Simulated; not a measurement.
# BaF6Cr, LDA with spin-orbit coupling: a self-consistent calculation at fixed positions

Program: an electronic-structure code (development build), plane waves with its own PAW datasets. The cell is strained, with displaced atoms. It was generated, and needn't be a real material.

## Input

Lengths are in Å, energies in eV and positions fractional. Keys for the starting density, mixing and convergence are left out.

```yaml
crystal:
  lattice:
    - [3.593901, 2.038665, 2.364496]
    - [-3.679299, 2.038292, 2.496352]
    - [-0.043022, -4.026015, 2.385127]
  atoms:
    - { symbol: Ba, position: [0.490609, 0.494601, 0.504834] }
    - { symbol: F, position: [0.263803, 0.900301, 0.255633] }
    - { symbol: F, position: [0.259112, 0.256718, 0.892564] }
    - { symbol: F, position: [0.900977, 0.261249, 0.2577] }
    - { symbol: F, position: [0.741624, 0.104385, 0.74211] }
    - { symbol: F, position: [0.111997, 0.742933, 0.74203] }
    - { symbol: F, position: [0.744704, 0.737199, 0.095073] }
    - { symbol: Cr, position: [0.003418, 0.998063, 0.993428], spin: 3, spin_axis: [-0.00919, -0.86032, 0.50968] }
kpoints:
  mp_grid: { grid: [4, 4, 4], shift: [0.5, 0.5, 0.5] }
magnetization:
  noncollinear: true
  spin_orbit: true
scf:
  occupations: { method: cold, width: 0.0574 }
hamiltonian:
  pseudopotentials: { kind: paw_fr }
  xc: lda
basis:
  ecutwfc: 420
```

## Result

- Free energy: -13877.5328 eV per cell, -1734.6916 eV per atom (its zero depends on the PAW datasets)
- Energy extrapolated to zero smearing: -13877.5341 eV per cell
- Valence electrons: 66
- k-points at the start of the run: 64
- Spin: spinor wavefunctions
- Total spin moment of the cell: about (1.3, -0.7, 1.4) μB

Electrons near each atom are the smooth valence density's integral over a sphere (radii in Å: Ba 1.40, F 0.96, Cr 1.40). The spheres may overlap, only waves up to 11 Å⁻¹ are summed, and the values aren't ionic charges. The spin moments are the program's own, under a smooth weight round each atom that overlaps its neighbours', so an atom can show some of a neighbour's spin and they needn't add up to the total.

| Atom | Electrons | Spin moment (x, y, z), μB |
|---|---|---|
| Ba 1 | 7.32 | 0.00, 0.00, 0.00 |
| F 2 | 6.71 | 0.11, -0.06, 0.12 |
| F 3 | 6.73 | 0.12, -0.06, 0.12 |
| F 4 | 6.69 | 0.09, -0.05, 0.10 |
| F 5 | 6.72 | 0.11, -0.06, 0.12 |
| F 6 | 6.71 | 0.11, -0.06, 0.12 |
| F 7 | 6.71 | 0.11, -0.06, 0.12 |
| Cr 8 | 15.85 | 1.11, -0.58, 1.19 |

Long-wave Fourier components of the smooth valence density, as its integral over the cell times exp(-iG·r), in electrons:

| h k l | d, Å | Re | Im |
|---|---|---|---|
| 0 1 0 | 4.816 | 14.0 | -0.24 |
| 1 0 0 | 4.672 | 13.8 | -0.97 |
| 0 0 1 | 4.617 | 14.3 | 1.01 |
| 1 -1 0 | 3.635 | 11.0 | -0.35 |
| 1 0 -1 | 3.534 | 11.0 | 0.20 |
| 0 1 -1 | 3.532 | 11.2 | 0.15 |
| 0 1 1 | 3.164 | 14.4 | 0.96 |
| 1 1 0 | 3.129 | 14.3 | -0.37 |
| 1 0 1 | 3.080 | 14.4 | 0.30 |
| 1 -1 -1 | 2.889 | 15.0 | -1.32 |
| 1 -1 1 | 2.824 | 14.6 | -0.11 |
| 1 1 -1 | 2.811 | 14.9 | -1.36 |
| 1 1 1 | 2.414 | -18.7 | 0.37 |
| 0 2 0 | 2.408 | -6.19 | 0.14 |

This state isn't known to be the ground state.
